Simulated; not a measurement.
# LaRh2Si2, r2SCAN: a self-consistent calculation at fixed positions

Program: an electronic-structure code (development build), plane waves with its own PAW datasets. The cell is a known structure type with other elements put in, at an estimated volume. It was generated, and needn't be a real material.

## Input

Lengths are in Å, energies in eV and positions fractional. Keys for the starting density, mixing and convergence are left out.

```yaml
crystal:
  lattice:
    - [0.0, 4.24043, 0.0]
    - [4.24043, 0.0, 0.0]
    - [2.120215, 2.120215, -4.999861]
  atoms:
    - { symbol: La, position: [0.0, 0.0, 0.0] }
    - { symbol: Rh, position: [0.75, 0.25, 0.5] }
    - { symbol: Rh, position: [0.25, 0.75, 0.5] }
    - { symbol: Si, position: [0.375, 0.375, 0.25] }
    - { symbol: Si, position: [0.625, 0.625, 0.75] }
kpoints:
  mp_grid: { grid: [5, 5, 4], shift: [0.5, 0.5, 0.5] }
magnetization:
  spin_polarized: false
scf:
  occupations: { method: fermi_dirac }
  lower_state_search: "off"
hamiltonian:
  pseudopotentials: { kind: paw }
  xc: r2scan
basis:
  ecutwfc: 500
```

## Result

- Free energy: -20378.9273 eV per cell, -4075.7855 eV per atom (its zero depends on the PAW datasets)
- Energy extrapolated to zero smearing: -20378.8792 eV per cell
- Valence electrons: 53
- k-points at the start of the run: 30
- Spin: not polarised

Electrons near each atom are the smooth valence density's integral over a sphere (radii in Å: La 1.40, Rh 1.40, Si 1.40). The spheres may overlap, only waves up to 11 Å⁻¹ are summed, and the values aren't ionic charges.

| Atom | Electrons |
|---|---|
| La 1 | 8.20 |
| Rh 2 | 16.44 |
| Rh 3 | 16.44 |
| Si 4 | 3.67 |
| Si 5 | 3.67 |

Long-wave Fourier components of the smooth valence density, as its integral over the cell times exp(-iG·r), in electrons:

| h k l | d, Å | Re | Im |
|---|---|---|---|
| 0 0 1 | 5.000 | -21.2 | 0.00 |
| 0 1 0 | 3.904 | 3.10 | 0.00 |
| 0 1 1 | 3.904 | 3.10 | 0.00 |
| 1 0 0 | 3.904 | 3.10 | 0.00 |
| 1 0 1 | 3.904 | 3.10 | 0.00 |
| 1 1 1 | 2.998 | -15.4 | 0.00 |
| 1 -1 0 | 2.998 | -15.4 | 0.00 |
| 0 1 2 | 2.620 | 3.97 | 0.00 |
| 0 1 -1 | 2.620 | 3.97 | 0.00 |
| 1 0 2 | 2.620 | 3.97 | 0.00 |
| 1 0 -1 | 2.620 | 3.97 | 0.00 |
| 1 1 0 | 2.571 | 21.4 | 0.00 |
| 1 1 2 | 2.571 | 21.4 | 0.00 |
| 1 -1 1 | 2.571 | 21.4 | 0.00 |

This state isn't known to be the ground state.
